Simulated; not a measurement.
# Al6W6O24, a composed functional: a self-consistent calculation at fixed positions

Program: an electronic-structure code (development build), plane waves with its own PAW datasets. The cell is a slab in vacuum. It was generated, and needn't be a real material.

## Input

Lengths are in Å, energies in eV and positions fractional. Keys for the starting density, mixing and convergence are left out.

```yaml
crystal:
  lattice:
    - [9.124321, 0.0, 0.0]
    - [0.152385, -4.508229, 0.0]
    - [0.0, 0.0, 24.52036075]
  atoms:
    - { symbol: Al, position: [0.375174, 0.540686, 0.35084096] }
    - { symbol: Al, position: [0.879222, 0.523416, 0.46714959] }
    - { symbol: Al, position: [0.372874, 0.534911, 0.58723065] }
    - { symbol: Al, position: [0.849737, 0.461018, 0.3510985] }
    - { symbol: Al, position: [0.356755, 0.484173, 0.46902661] }
    - { symbol: Al, position: [0.859319, 0.494092, 0.58430114] }
    - { symbol: W, position: [0.119668, 0.993651, 0.40297759] }
    - { symbol: W, position: [0.612493, 0.021006, 0.52400406] }
    - { symbol: W, position: [0.127815, 0.029294, 0.64135007] }
    - { symbol: W, position: [0.616584, 0.997466, 0.4163368] }
    - { symbol: W, position: [0.117376, 0.018759, 0.5307533] }
    - { symbol: W, position: [0.616209, 0.021424, 0.65334931] }
    - { symbol: O, position: [0.765586, 0.711041, 0.41201381] }
    - { symbol: O, position: [0.271624, 0.703519, 0.52893804] }
    - { symbol: O, position: [0.774451, 0.705059, 0.64831481] }
    - { symbol: O, position: [0.463568, 0.311099, 0.41140741] }
    - { symbol: O, position: [0.962627, 0.322314, 0.52780671] }
    - { symbol: O, position: [0.469976, 0.327716, 0.64633924] }
    - { symbol: O, position: [0.969791, 0.305481, 0.40640445] }
    - { symbol: O, position: [0.466561, 0.315373, 0.52589816] }
    - { symbol: O, position: [0.968936, 0.324348, 0.64428878] }
    - { symbol: O, position: [0.259401, 0.697026, 0.4047738] }
    - { symbol: O, position: [0.77046, 0.71596, 0.52512422] }
    - { symbol: O, position: [0.267839, 0.710257, 0.6459214] }
    - { symbol: O, position: [0.231272, 0.229745, 0.3506235] }
    - { symbol: O, position: [0.733735, 0.224781, 0.46619171] }
    - { symbol: O, position: [0.231074, 0.239713, 0.588044] }
    - { symbol: O, position: [0.00735, 0.795605, 0.3503272] }
    - { symbol: O, position: [0.505613, 0.801003, 0.46993917] }
    - { symbol: O, position: [0.993782, 0.798586, 0.58473344] }
    - { symbol: O, position: [0.520296, 0.805481, 0.34665069] }
    - { symbol: O, position: [0.017347, 0.826875, 0.46894383] }
    - { symbol: O, position: [0.525546, 0.803926, 0.58424661] }
    - { symbol: O, position: [0.713541, 0.200162, 0.35024967] }
    - { symbol: O, position: [0.215952, 0.193051, 0.464316] }
    - { symbol: O, position: [0.712975, 0.216434, 0.58675236] }
kpoints:
  mp_grid: { grid: [2, 4, 1], shift: [0.0, 0.0, 0.0] }
magnetization:
  spin_polarized: false
scf:
  occupations: { method: fermi_dirac }
  lower_state_search: "off"
hamiltonian:
  pseudopotentials: { kind: paw }
  xc: { exchange: rpbe, correlation: lda }
efield:
  axis: 3
  dipole_correction: true
basis:
  ecutwfc: 420
```

## Result

- Free energy: -80089.6892 eV per cell, -2224.7136 eV per atom (its zero depends on the PAW datasets)
- Energy extrapolated to zero smearing: -80089.5932 eV per cell
- Valence electrons: 246
- k-points at the start of the run: 6
- Spin: not polarised

Electrons near each atom are the smooth valence density's integral over a sphere (radii in Å: Al 1.40, W 1.40, O 0.95). The spheres may overlap, only waves up to 11 Å⁻¹ are summed, and the values aren't ionic charges.

| Atom | Electrons |
|---|---|
| Al 1 | 3.05 |
| Al 2 | 3.66 |
| Al 3 | 3.76 |
| Al 4 | 2.92 |
| Al 5 | 3.57 |
| Al 6 | 3.79 |
| W 7 | 13.36 |
| W 8 | 13.41 |
| W 9 | 12.86 |
| W 10 | 13.29 |
| W 11 | 13.03 |
| W 12 | 12.47 |
| O 13 | 5.93 |
| O 14 | 5.90 |
| O 15 | 5.67 |
| O 16 | 5.89 |
| O 17 | 5.93 |
| O 18 | 5.75 |
| O 19 | 5.91 |
| O 20 | 5.96 |
| O 21 | 5.72 |
| O 22 | 5.97 |
| O 23 | 5.89 |
| O 24 | 5.77 |
| O 25 | 5.70 |
| O 26 | 5.87 |
| O 27 | 5.90 |
| O 28 | 5.70 |
| O 29 | 5.93 |
| O 30 | 5.77 |
| O 31 | 5.69 |
| O 32 | 5.89 |
| O 33 | 5.84 |
| O 34 | 5.76 |
| O 35 | 5.91 |
| O 36 | 5.84 |

Long-wave Fourier components of the smooth valence density, as its integral over the cell times exp(-iG·r), in electrons:

| h k l | d, Å | Re | Im |
|---|---|---|---|
| 0 0 1 | 24.520 | -197 | 7.17 |
| 0 0 2 | 12.260 | 85.9 | -6.04 |
| 1 0 0 | 9.119 | -1.60 | 0.30 |
| 1 0 1 | 8.547 | 0.14 | -1.10 |
| 1 0 -1 | 8.547 | 1.41 | 0.77 |
| 0 0 3 | 8.174 | 14.8 | -2.94 |
| 1 0 2 | 7.317 | 0.15 | 0.88 |
| 1 0 -2 | 7.317 | 0.33 | 0.16 |
| 0 0 4 | 6.130 | -51.2 | 10.7 |
| 1 0 3 | 6.087 | 2.71 | -0.73 |
| 1 0 -3 | 6.087 | -1.04 | -3.83 |
| 1 0 4 | 5.088 | -6.97 | 1.42 |
| 1 0 -4 | 5.088 | -0.65 | 7.81 |
| 0 0 5 | 4.904 | 26.2 | -7.69 |

This state isn't known to be the ground state.
